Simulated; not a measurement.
# IrF6Li, a composed functional: a self-consistent calculation at fixed positions

Program: an electronic-structure code (development build), plane waves with its own PAW datasets. The cell is a slab in vacuum. It was generated, and needn't be a real material.

## Input

Lengths are in Å, energies in eV and positions fractional. Keys for the starting density, mixing and convergence are left out.

```yaml
crystal:
  lattice:
    - [4.549628, 0.0, 0.0]
    - [-0.507794, 4.581638, 0.0]
    - [0.0, 0.0, 14.022261]
  atoms:
    - { symbol: Ir, position: [0.929376, 0.949332, 0.138145] }
    - { symbol: F, position: [0.190442, 0.274769, 0.112762] }
    - { symbol: F, position: [0.819302, 0.166189, 0.239636] }
    - { symbol: F, position: [0.213964, 0.841043, 0.208742] }
    - { symbol: F, position: [0.681323, 0.619911, 0.153947] }
    - { symbol: F, position: [0.052735, 0.75798, 0.024997] }
    - { symbol: F, position: [0.651918, 0.041115, 0.056018] }
    - { symbol: Li, position: [0.357743, 0.392548, 0.28656] }
kpoints:
  mp_grid: { grid: [4, 4, 1], shift: [0.0, 0.0, 0.0] }
magnetization:
  spin_polarized: false
scf:
  occupations: { method: gaussian, width: 0.0817 }
  lower_state_search: "off"
hamiltonian:
  pseudopotentials: { kind: paw }
  xc: { exchange: r2scan, correlation: pbe }
basis:
  ecutwfc: 500
```

## Result

- Free energy: -17005.7643 eV per cell, -2125.7205 eV per atom (its zero depends on the PAW datasets)
- Energy extrapolated to zero smearing: -17005.7352 eV per cell
- Valence electrons: 62
- k-points at the start of the run: 10
- Spin: not polarised

Electrons near each atom are the smooth valence density's integral over a sphere (radii in Å: Ir 1.40, F 0.96, Li 1.40). The spheres may overlap, only waves up to 11 Å⁻¹ are summed, and the values aren't ionic charges.

| Atom | Electrons |
|---|---|
| Ir 1 | 17.78 |
| F 2 | 6.77 |
| F 3 | 6.84 |
| F 4 | 6.90 |
| F 5 | 6.82 |
| F 6 | 6.71 |
| F 7 | 6.78 |
| Li 8 | 2.13 |

Long-wave Fourier components of the smooth valence density, as the integral over the cell of the density times exp(-iG·r), in electrons:

| h k l | d, Å | Re | Im |
|---|---|---|---|
| 0 0 1 | 14.022 | 35.1 | -42.5 |
| 0 0 2 | 7.011 | -7.00 | -37.4 |
| 0 0 3 | 4.674 | -16.3 | -9.28 |
| 0 1 0 | 4.582 | 18.1 | 5.37 |
| 1 0 0 | 4.522 | 16.4 | 6.47 |
| 0 1 1 | 4.355 | 13.0 | -5.48 |
| 0 1 -1 | 4.355 | 10.3 | 18.0 |
| 1 0 1 | 4.304 | 15.4 | -6.28 |
| 1 0 -1 | 4.304 | 6.01 | 14.5 |
| 0 1 2 | 3.835 | 4.55 | -8.74 |
| 0 1 -2 | 3.835 | -4.99 | 15.8 |
| 1 0 2 | 3.800 | 5.08 | -11.9 |
| 1 0 -2 | 3.800 | -5.75 | 10.3 |
| 0 0 4 | 3.506 | -4.54 | 1.60 |

This state isn't known to be the ground state.
